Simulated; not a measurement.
# Ga4Au4Ca4, PBE: a self-consistent calculation at fixed positions

Program: an electronic-structure code (development build), plane waves with its own PAW datasets. The cell is disordered. It was generated, and needn't be a real material.

## Input

Lengths are in Å, energies in eV and positions fractional. Keys for the starting density, mixing and convergence are left out.

```yaml
crystal:
  lattice:
    - [6.016944, 0.14035, -0.556141]
    - [-0.666697, 6.957477, -0.611418]
    - [0.476005, -0.632693, 6.153853]
  atoms:
    - { symbol: Ga, position: [0.873611, 0.613375, 0.986289] }
    - { symbol: Ga, position: [0.375782, 0.60194, 0.107023] }
    - { symbol: Ga, position: [0.221051, 0.930273, 0.160302] }
    - { symbol: Ga, position: [0.295953, 0.033494, 0.8203] }
    - { symbol: Au, position: [0.305466, 0.222022, 0.506832] }
    - { symbol: Au, position: [0.016049, 0.918027, 0.505929] }
    - { symbol: Au, position: [0.598193, 0.30567, 0.95923] }
    - { symbol: Au, position: [0.795494, 0.967437, 0.882117] }
    - { symbol: Ca, position: [0.056622, 0.298773, 0.135507] }
    - { symbol: Ca, position: [0.551522, 0.877554, 0.46194] }
    - { symbol: Ca, position: [0.221003, 0.620592, 0.685618] }
    - { symbol: Ca, position: [0.753046, 0.403982, 0.547674] }
kpoints:
  mp_grid: { grid: [3, 3, 3], shift: [0.0, 0.0, 0.0] }
magnetization:
  spin_polarized: false
scf:
  occupations: { method: fermi_dirac }
  lower_state_search: "off"
hamiltonian:
  pseudopotentials: { kind: paw }
  xc: pbe
basis:
  ecutwfc: 420
```

## Result

- Free energy: -74998.1829 eV per cell, -6249.8486 eV per atom (its zero depends on the PAW datasets)
- Energy extrapolated to zero smearing: -74998.0833 eV per cell
- Valence electrons: 168
- k-points at the start of the run: 14
- Spin: not polarised

Electrons near each atom are the smooth valence density's integral over a sphere (radii in Å: Ga 1.40, Au 1.40, Ca 1.40). The spheres may overlap, only waves up to 11 Å⁻¹ are summed, and the values aren't ionic charges.

| Atom | Electrons |
|---|---|
| Ga 1 | 12.00 |
| Ga 2 | 12.12 |
| Ga 3 | 12.27 |
| Ga 4 | 12.36 |
| Au 5 | 18.02 |
| Au 6 | 18.05 |
| Au 7 | 17.99 |
| Au 8 | 17.88 |
| Ca 9 | 8.64 |
| Ca 10 | 8.66 |
| Ca 11 | 8.66 |
| Ca 12 | 8.49 |

Long-wave Fourier components of the smooth valence density, as its integral over the cell times exp(-iG·r), in electrons:

| h k l | d, Å | Re | Im |
|---|---|---|---|
| 0 1 0 | 6.865 | 23.1 | -4.76 |
| 0 0 1 | 6.083 | 13.4 | 13.2 |
| 1 0 0 | 6.029 | 2.24 | -14.5 |
| 0 1 -1 | 5.074 | -18.2 | -7.55 |
| 1 -1 0 | 4.692 | 12.9 | -27.0 |
| 1 1 0 | 4.384 | 10.4 | 5.93 |
| 1 0 -1 | 4.348 | 6.55 | 19.3 |
| 1 0 1 | 4.219 | -19.6 | 17.0 |
| 0 1 1 | 4.165 | -9.66 | 10.8 |
| 1 -1 1 | 3.931 | -6.44 | 0.80 |
| 1 1 -1 | 3.835 | 27.9 | 8.29 |
| 1 -1 -1 | 3.531 | -21.6 | 2.14 |
| 0 2 0 | 3.433 | 13.4 | 14.4 |
| 1 1 1 | 3.331 | -7.08 | -0.65 |

This state isn't known to be the ground state.
